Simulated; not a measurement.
# BC2OH7, a composed functional: a self-consistent calculation at fixed positions

Program: an electronic-structure code (development build), plane waves with its own PAW datasets. The system is an isolated atom, molecule or cluster in a periodic box.

## Input

Lengths are in Å, energies in eV and positions fractional. Keys for the starting density, mixing and convergence are left out.

```yaml
crystal:
  lattice:
    - [12.703537, 0.0, 0.0]
    - [0.0, 12.01979, 0.0]
    - [0.0, 0.0, 11.574513]
  atoms:
    - { symbol: B, position: [0.428416707, 0.481958668, 0.437419079] }
    - { symbol: C, position: [0.510135887, 0.561104456, 0.515808989] }
    - { symbol: C, position: [0.603779188, 0.490759521, 0.551268558] }
    - { symbol: O, position: [0.572297353, 0.403209367, 0.622394963] }
    - { symbol: H, position: [0.449676428, 0.42044302, 0.377605037] }
    - { symbol: H, position: [0.344045464, 0.496182534, 0.456270819] }
    - { symbol: H, position: [0.539951783, 0.636383469, 0.459547609] }
    - { symbol: H, position: [0.472372157, 0.583847847, 0.586674778] }
    - { symbol: H, position: [0.655954536, 0.536089905, 0.574013263] }
    - { symbol: H, position: [0.630258144, 0.441329156, 0.479878189] }
    - { symbol: H, position: [0.520073748, 0.363616531, 0.592375873] }
kpoints:
  mp_grid: { grid: [1, 1, 1], shift: [0, 0, 0] }
magnetization:
  spin_polarized: false
scf:
  occupations: { method: fermi_dirac }
hamiltonian:
  pseudopotentials: { kind: paw }
  xc: { exchange: pbesol, correlation: pbesol, exx: { coeff: 0.255 } }
basis:
  ecutwfc: 420
```

## Result

- Free energy: -1319.9505 eV per cell, -119.9955 eV per atom (its zero depends on the PAW datasets)
- Valence electrons: 24
- k-points at the start of the run: 1
- Spin: not polarised

Electrons near each atom are the smooth valence density's integral over a sphere (radii in Å: B 1.15, C 1.06, O 0.95, H 0.66). The spheres may overlap, only waves up to 11 Å⁻¹ are summed, and the values aren't ionic charges.

| Atom | Electrons |
|---|---|
| B 1 | 3.41 |
| C 2 | 4.60 |
| C 3 | 5.12 |
| O 4 | 6.10 |
| H 5 | 0.92 |
| H 6 | 0.87 |
| H 7 | 0.76 |
| H 8 | 1.02 |
| H 9 | 1.18 |
| H 10 | 0.92 |
| H 11 | 1.29 |

Long-wave Fourier components of the smooth valence density, as its integral over the cell times exp(-iG·r), in electrons:

| h k l | d, Å | Re | Im |
|---|---|---|---|
| 1 0 0 | 12.704 | -20.4 | 4.60 |
| 0 1 0 | 12.020 | -20.9 | -2.65 |
| 0 0 1 | 11.575 | -20.3 | 4.86 |
| 1 1 0 | 8.731 | 19.0 | -1.74 |
| 1 -1 0 | 8.731 | 16.3 | -6.00 |
| 1 0 1 | 8.556 | 13.5 | -7.93 |
| 1 0 -1 | 8.556 | 20.8 | 0.50 |
| 0 1 1 | 8.337 | 19.8 | -2.49 |
| 0 1 -1 | 8.337 | 15.8 | 5.35 |
| 1 1 1 | 6.970 | -14.5 | 6.77 |
| 1 1 -1 | 6.970 | -17.3 | -2.55 |
| 1 -1 1 | 6.970 | -9.07 | 6.31 |
| 1 -1 -1 | 6.970 | -19.0 | 2.11 |
| 2 0 0 | 6.352 | 11.9 | -7.16 |

This state isn't known to be the ground state.
